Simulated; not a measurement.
# CrInSr2O6, PBE: a self-consistent calculation at fixed positions

Program: an electronic-structure code (development build), plane waves with its own PAW datasets. The cell is a known structure type with other elements put in, at an estimated volume. It was generated, and needn't be a real material.

## Input

Lengths are in Å, energies in eV and positions fractional. Keys for the starting density, mixing and convergence are left out.

```yaml
crystal:
  lattice:
    - [0.0, 4.01994115, 4.01994115]
    - [4.01994115, 0.0, 4.01994115]
    - [4.01994115, 4.01994115, 0.0]
  atoms:
    - { symbol: Cr, position: [0.0, 0.0, 0.0], spin: -0.07 }
    - { symbol: In, position: [0.5, 0.5, 0.5] }
    - { symbol: Sr, position: [0.25, 0.25, 0.25] }
    - { symbol: Sr, position: [0.75, 0.75, 0.75] }
    - { symbol: O, position: [0.768660649, 0.231339351, 0.231339351] }
    - { symbol: O, position: [0.231339351, 0.768660649, 0.768660649] }
    - { symbol: O, position: [0.231339351, 0.768660649, 0.231339351] }
    - { symbol: O, position: [0.768660649, 0.231339351, 0.768660649] }
    - { symbol: O, position: [0.231339351, 0.231339351, 0.768660649] }
    - { symbol: O, position: [0.768660649, 0.768660649, 0.231339351] }
kpoints:
  mp_grid: { grid: [4, 4, 4], shift: [0.0, 0.0, 0.0] }
magnetization:
  spin_polarized: true
scf:
  occupations: { method: fermi_dirac, width: 0.0151 }
hamiltonian:
  pseudopotentials: { kind: paw }
  xc: pbe
basis:
  ecutwfc: 420
```

## Result

- Free energy: -19475.2100 eV per cell, -1947.5210 eV per atom (its zero depends on the PAW datasets)
- Valence electrons: 83
- Spin: collinear
- Total spin moment of the cell: about -1.0 μB

Electrons near each atom are the smooth valence density's integral over a sphere (radii in Å: Cr 1.40, In 1.40, Sr 1.40, O 0.95). The spheres may overlap, only waves up to 11 Å⁻¹ are summed, and the values aren't ionic charges. The spin moments are the program's own, from other spheres that don't overlap.

| Atom | Electrons | Spin moment, μB |
|---|---|---|
| Cr 1 | 15.17 | -0.89 |
| In 2 | 11.69 | 0.00 |
| Sr 3 | 7.99 | 0.00 |
| Sr 4 | 7.99 | 0.00 |
| O 5 | 5.68 | 0.02 |
| O 6 | 5.68 | 0.02 |
| O 7 | 5.68 | 0.02 |
| O 8 | 5.68 | 0.02 |
| O 9 | 5.68 | 0.02 |
| O 10 | 5.68 | 0.02 |

Long-wave Fourier components of the smooth valence density, as its integral over the cell times exp(-iG·r), in electrons:

| h k l | d, Å | Re | Im |
|---|---|---|---|
| 0 0 1 | 4.642 | 5.25 | 0.00 |
| 0 1 0 | 4.642 | 5.25 | 0.00 |
| 1 0 0 | 4.642 | 5.25 | 0.00 |
| 1 1 1 | 4.642 | 5.25 | 0.00 |
| 0 1 1 | 4.020 | 18.2 | 0.00 |
| 1 0 1 | 4.020 | 18.2 | 0.00 |
| 1 1 0 | 4.020 | 18.2 | 0.00 |
| 1 2 1 | 2.842 | 16.4 | 0.00 |
| 2 1 1 | 2.842 | 16.4 | 0.00 |
| 0 1 -1 | 2.842 | 16.4 | 0.00 |
| 1 0 -1 | 2.842 | 16.4 | 0.00 |
| 1 1 2 | 2.842 | 16.4 | 0.00 |
| 1 -1 0 | 2.842 | 16.4 | 0.00 |
| 0 1 2 | 2.424 | 0.80 | 0.00 |

This state isn't known to be the ground state.
